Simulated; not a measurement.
# Bi4S4Br4, revPBE: a self-consistent calculation at fixed positions

Program: an electronic-structure code (development build), plane waves with its own PAW datasets. The cell is disordered. It was generated, and needn't be a real material.

## Input

Lengths are in Å, energies in eV and positions fractional. Keys for the starting density, mixing and convergence are left out.

```yaml
crystal:
  lattice:
    - [6.943655, 0.967477, 1.438715]
    - [-0.516364, 6.356112, 1.548481]
    - [-0.952702, 0.607862, 7.308288]
  atoms:
    - { symbol: Bi, position: [0.061636, 0.120129, 0.938345] }
    - { symbol: Bi, position: [0.121997, 0.779851, 0.631912] }
    - { symbol: Bi, position: [0.435379, 0.016376, 0.233479] }
    - { symbol: Bi, position: [0.152855, 0.474019, 0.157517] }
    - { symbol: S, position: [0.420601, 0.808123, 0.920778] }
    - { symbol: S, position: [0.930222, 0.239279, 0.525526] }
    - { symbol: S, position: [0.801118, 0.689801, 0.942562] }
    - { symbol: S, position: [0.644209, 0.383049, 0.274408] }
    - { symbol: Br, position: [0.314346, 0.347414, 0.569078] }
    - { symbol: Br, position: [0.567872, 0.658457, 0.611381] }
    - { symbol: Br, position: [0.862443, 0.794846, 0.29984] }
    - { symbol: Br, position: [0.637641, 0.191923, 0.821643] }
kpoints:
  mp_grid: { grid: [3, 3, 3], shift: [0.0, 0.0, 0.0] }
magnetization:
  spin_polarized: false
scf:
  occupations: { method: gaussian, width: 0.0834 }
  lower_state_search: "off"
hamiltonian:
  pseudopotentials: { kind: paw }
  xc: revpbe
total_charge: -1
basis:
  ecutwfc: 420
```

## Result

- Free energy: -64388.1013 eV per cell, -5365.6751 eV per atom (its zero depends on the PAW datasets)
- Energy extrapolated to zero smearing: -64388.0900 eV per cell
- Valence electrons: 113
- k-points at the start of the run: 14
- Spin: not polarised

Electrons near each atom are the smooth valence density's integral over a sphere (radii in Å: Bi 1.40, S 1.32, Br 1.40). The spheres may overlap, only waves up to 11 Å⁻¹ are summed, and the values aren't ionic charges.

| Atom | Electrons |
|---|---|
| Bi 1 | 12.62 |
| Bi 2 | 12.58 |
| Bi 3 | 12.64 |
| Bi 4 | 12.64 |
| S 5 | 5.06 |
| S 6 | 5.05 |
| S 7 | 5.03 |
| S 8 | 4.99 |
| Br 9 | 6.04 |
| Br 10 | 6.07 |
| Br 11 | 6.05 |
| Br 12 | 6.05 |

Long-wave Fourier components of the smooth valence density, as its integral over the cell times exp(-iG·r), in electrons:

| h k l | d, Å | Re | Im |
|---|---|---|---|
| 1 0 0 | 7.109 | 7.66 | -14.8 |
| 0 0 1 | 6.988 | 6.01 | -3.24 |
| 0 1 0 | 6.191 | 5.36 | 1.59 |
| 0 1 1 | 5.598 | 0.72 | -3.08 |
| 1 0 1 | 5.127 | 2.62 | 5.66 |
| 1 1 0 | 4.863 | -4.31 | -0.38 |
| 1 0 -1 | 4.852 | 5.33 | -8.46 |
| 1 1 1 | 4.668 | -3.93 | 15.1 |
| 1 -1 0 | 4.496 | -3.26 | -0.96 |
| 1 -1 -1 | 4.170 | 0.36 | -0.62 |
| 0 1 -1 | 4.042 | 10.8 | -9.37 |
| 0 1 2 | 3.565 | 6.38 | 11.1 |
| 2 0 0 | 3.554 | 9.25 | -13.5 |
| 1 1 -1 | 3.544 | -12.5 | -27.7 |

This state isn't known to be the ground state.
